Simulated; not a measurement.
# SH2, PBE: a self-consistent calculation at fixed positions

Program: an electronic-structure code (development build), plane waves with its own PAW datasets. The system is an isolated atom, molecule or cluster in a periodic box.

## Input

Lengths are in Å, energies in eV and positions fractional. Keys for the starting density, mixing and convergence are left out.

```yaml
crystal:
  lattice:
    - [12.071672, 0.0, 0.0]
    - [0.0, 11.738465, 0.0]
    - [0.0, 0.0, 12.290806]
  atoms:
    - { symbol: S, position: [0.481857303, 0.456858496, 0.491168677] }
    - { symbol: H, position: [0.444248101, 0.543141504, 0.56367244] }
    - { symbol: H, position: [0.555751899, 0.515794389, 0.43632756] }
kpoints:
  mp_grid: { grid: [1, 1, 1], shift: [0.0, 0.0, 0.0] }
magnetization:
  spin_polarized: true
scf:
  occupations: { method: gaussian, width: 0.045 }
hamiltonian:
  pseudopotentials: { kind: paw }
  xc: pbe
total_charge: 1
basis:
  ecutwfc: 420
```

## Result

- Free energy: -925.4357 eV per cell, -308.4786 eV per atom (its zero depends on the PAW datasets)
- Energy extrapolated to zero smearing: -925.4357 eV per cell
- Valence electrons: 7
- k-points at the start of the run: 1
- Spin: collinear
- Total spin moment of the cell: about 1.0 μB

Electrons near each atom are the smooth valence density's integral over a sphere (radii in Å: S 1.32, H 0.66). The spheres may overlap, only waves up to 11 Å⁻¹ are summed, and the values aren't ionic charges. The spin moments are the program's own, from other spheres that don't overlap.

| Atom | Electrons | Spin moment, μB |
|---|---|---|
| S 1 | 5.21 | 0.14 |
| H 2 | 0.65 | -0.01 |
| H 3 | 0.76 | -0.01 |

Long-wave Fourier components of the smooth valence density, as its integral over the cell times exp(-iG·r), in electrons:

| h k l | d, Å | Re | Im |
|---|---|---|---|
| 0 0 1 | 12.291 | -6.61 | -0.29 |
| 1 0 0 | 12.072 | -6.60 | -0.58 |
| 0 1 0 | 11.739 | -6.47 | -1.10 |
| 1 0 1 | 8.612 | 6.39 | 0.84 |
| 1 0 -1 | 8.612 | 6.08 | 0.28 |
| 0 1 1 | 8.489 | 5.99 | 1.33 |
| 0 1 -1 | 8.489 | 6.23 | 0.79 |
| 1 1 0 | 8.416 | 5.98 | 1.57 |
| 1 -1 0 | 8.416 | 6.22 | -0.52 |
| 1 1 1 | 6.944 | -5.69 | -1.73 |
| 1 1 -1 | 6.944 | -5.60 | -1.29 |
| 1 -1 1 | 6.944 | -6.14 | 0.21 |
| 1 -1 -1 | 6.944 | -5.61 | 0.81 |
| 0 0 2 | 6.145 | 5.56 | 0.51 |

This state isn't known to be the ground state.
